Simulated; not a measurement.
# Co3B2Ce, HSE06: a self-consistent calculation at fixed positions

Program: an electronic-structure code (development build), plane waves with its own PAW datasets. The cell is strained, with displaced atoms. It was generated, and needn't be a real material.

## Input

Lengths are in Å, energies in eV and positions fractional. Keys for the starting density, mixing and convergence are left out.

```yaml
crystal:
  lattice:
    - [5.13160017, -0.00266869, -0.02540434]
    - [-2.56811124, 4.43704248, -0.01140957]
    - [-0.01524963, -0.01671282, 3.07815504]
  atoms:
    - { symbol: Co, position: [0.49176874, 0.98581051, 0.48948926] }
    - { symbol: Co, position: [0.4974727, 0.50959665, 0.50175817] }
    - { symbol: Co, position: [0.01312363, 0.50638, 0.48294997] }
    - { symbol: B, position: [0.32127917, 0.65868076, 0.99426427] }
    - { symbol: B, position: [0.66347511, 0.33641603, 0.99919286] }
    - { symbol: Ce, position: [0.0052351, 0.00529143, 0.99405309] }
kpoints:
  mp_grid: { grid: [2, 2, 4], shift: [0, 0, 0] }
magnetization:
  spin_polarized: false
scf:
  occupations: { method: fermi_dirac }
hamiltonian:
  pseudopotentials: { kind: paw }
  xc: hse06
basis:
  ecutwfc: 420
```

## Result

The hybrid ran on the mesh above. Its free energy and density were then corrected to a 4×4×6 mesh, by adding the change that a PBE run showed between the two meshes.

- Free energy: -22263.5558 eV per cell, -3710.5926 eV per atom (its zero depends on the PAW datasets)
- Valence electrons: 69
- k-points at the start of the run: 12
- Spin: not polarised

Electrons near each atom are the smooth valence density's integral over a sphere (radii in Å: Co 1.39, B 1.15, Ce 1.40). The spheres may overlap, only waves up to 11 Å⁻¹ are summed, and the values aren't ionic charges.

| Atom | Electrons |
|---|---|
| Co 1 | 17.22 |
| Co 2 | 17.26 |
| Co 3 | 17.30 |
| B 4 | 2.93 |
| B 5 | 2.76 |
| Ce 6 | 9.34 |

Long-wave Fourier components of the smooth valence density, as its integral over the cell times exp(-iG·r), in electrons:

| h k l | d, Å | Re | Im |
|---|---|---|---|
| 1 -1 0 | 4.444 | -9.39 | 2.24 |
| 1 0 0 | 4.440 | -9.32 | -2.57 |
| 0 1 0 | 4.436 | -9.55 | 2.52 |
| 0 0 1 | 3.078 | -30.9 | -1.86 |
| 2 -1 0 | 2.566 | -6.39 | 0.62 |
| 1 -2 0 | 2.563 | -6.31 | 0.00 |
| 1 1 0 | 2.561 | -6.34 | -0.79 |
| 1 0 -1 | 2.546 | 13.9 | 2.07 |
| 0 1 -1 | 2.542 | 13.4 | -2.73 |
| 1 -1 -1 | 2.534 | 13.5 | -4.03 |
| 1 -1 1 | 2.527 | 13.5 | 0.41 |
| 0 1 1 | 2.516 | 13.5 | -1.83 |
| 1 0 1 | 2.513 | 13.5 | 1.05 |
| 2 -2 0 | 2.222 | 32.4 | -0.16 |

This state isn't known to be the ground state.
